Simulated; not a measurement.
# Gd2V2O8, r2SCAN: a self-consistent calculation at fixed positions

Program: an electronic-structure code (development build), plane waves with its own PAW datasets. The cell is a known structure type with other elements put in, at an estimated volume. It was generated, and needn't be a real material.

## Input

Lengths are in Å, energies in eV and positions fractional. Keys for the starting density, mixing and convergence are left out.

```yaml
crystal:
  lattice:
    - [-3.582484, 3.582484, 3.140392]
    - [3.582484, -3.582484, 3.140392]
    - [3.582484, 3.582484, -3.140392]
  atoms:
    - { symbol: Gd, position: [0.0, 0.0, 0.0] }
    - { symbol: Gd, position: [0.75, 0.25, 0.5] }
    - { symbol: V, position: [0.5, 0.5, 0.0] }
    - { symbol: V, position: [0.25, 0.75, 0.5] }
    - { symbol: O, position: [0.514, 0.332, 0.182] }
    - { symbol: O, position: [0.082, 0.4, 0.318] }
    - { symbol: O, position: [0.15, 0.332, 0.818] }
    - { symbol: O, position: [0.082, 0.764, 0.682] }
    - { symbol: O, position: [0.236, 0.918, 0.318] }
    - { symbol: O, position: [0.668, 0.486, 0.818] }
    - { symbol: O, position: [0.6, 0.918, 0.682] }
    - { symbol: O, position: [0.668, 0.85, 0.182] }
kpoints:
  mp_grid: { grid: [4, 4, 4], shift: [0.0, 0.0, 0.0] }
magnetization:
  spin_polarized: false
scf:
  occupations: { method: fermi_dirac }
  lower_state_search: standard
hamiltonian:
  pseudopotentials: { kind: paw }
  xc: r2scan
basis:
  ecutwfc: 500
```

## Result

- Free energy: -29075.5774 eV per cell, -2422.9648 eV per atom (its zero depends on the PAW datasets)
- Energy extrapolated to zero smearing: -29075.4267 eV per cell
- Valence electrons: 110
- k-points at the start of the run: 36 (the crystal's symmetry wasn't imposed)
- Spin: not polarised

Electrons near each atom are the smooth valence density's integral over a sphere (radii in Å: Gd 1.40, V 1.40, O 0.95). The spheres may overlap, only waves up to 11 Å⁻¹ are summed, and the values aren't ionic charges.

| Atom | Electrons |
|---|---|
| Gd 1 | 15.73 |
| Gd 2 | 15.73 |
| V 3 | 15.33 |
| V 4 | 15.33 |
| O 5 | 5.80 |
| O 6 | 5.80 |
| O 7 | 5.80 |
| O 8 | 5.80 |
| O 9 | 5.80 |
| O 10 | 5.80 |
| O 11 | 5.80 |
| O 12 | 5.80 |

Long-wave Fourier components of the smooth valence density, as its integral over the cell times exp(-iG·r), in electrons:

| h k l | d, Å | Re | Im |
|---|---|---|---|
| 0 0 1 | 5.066 | 0.00 | 0.02 |
| 0 1 0 | 4.723 | 1.43 | -1.43 |
| 0 1 -1 | 4.723 | 1.43 | 1.43 |
| 1 0 0 | 4.723 | 1.44 | 1.44 |
| 1 0 -1 | 4.723 | 1.44 | -1.44 |
| 1 -1 1 | 3.583 | 48.7 | 0.00 |
| 1 -1 -1 | 3.583 | 48.7 | 0.00 |
| 0 1 1 | 2.854 | -4.97 | -4.97 |
| 0 1 -2 | 2.854 | -4.97 | 4.97 |
| 1 0 1 | 2.854 | -4.99 | 4.99 |
| 1 0 -2 | 2.854 | -4.99 | -4.99 |
| 1 -2 0 | 2.854 | -4.98 | 4.98 |
| 1 -2 1 | 2.854 | -4.98 | -4.98 |
| 2 -1 0 | 2.854 | -4.98 | 4.98 |

This state isn't known to be the ground state.
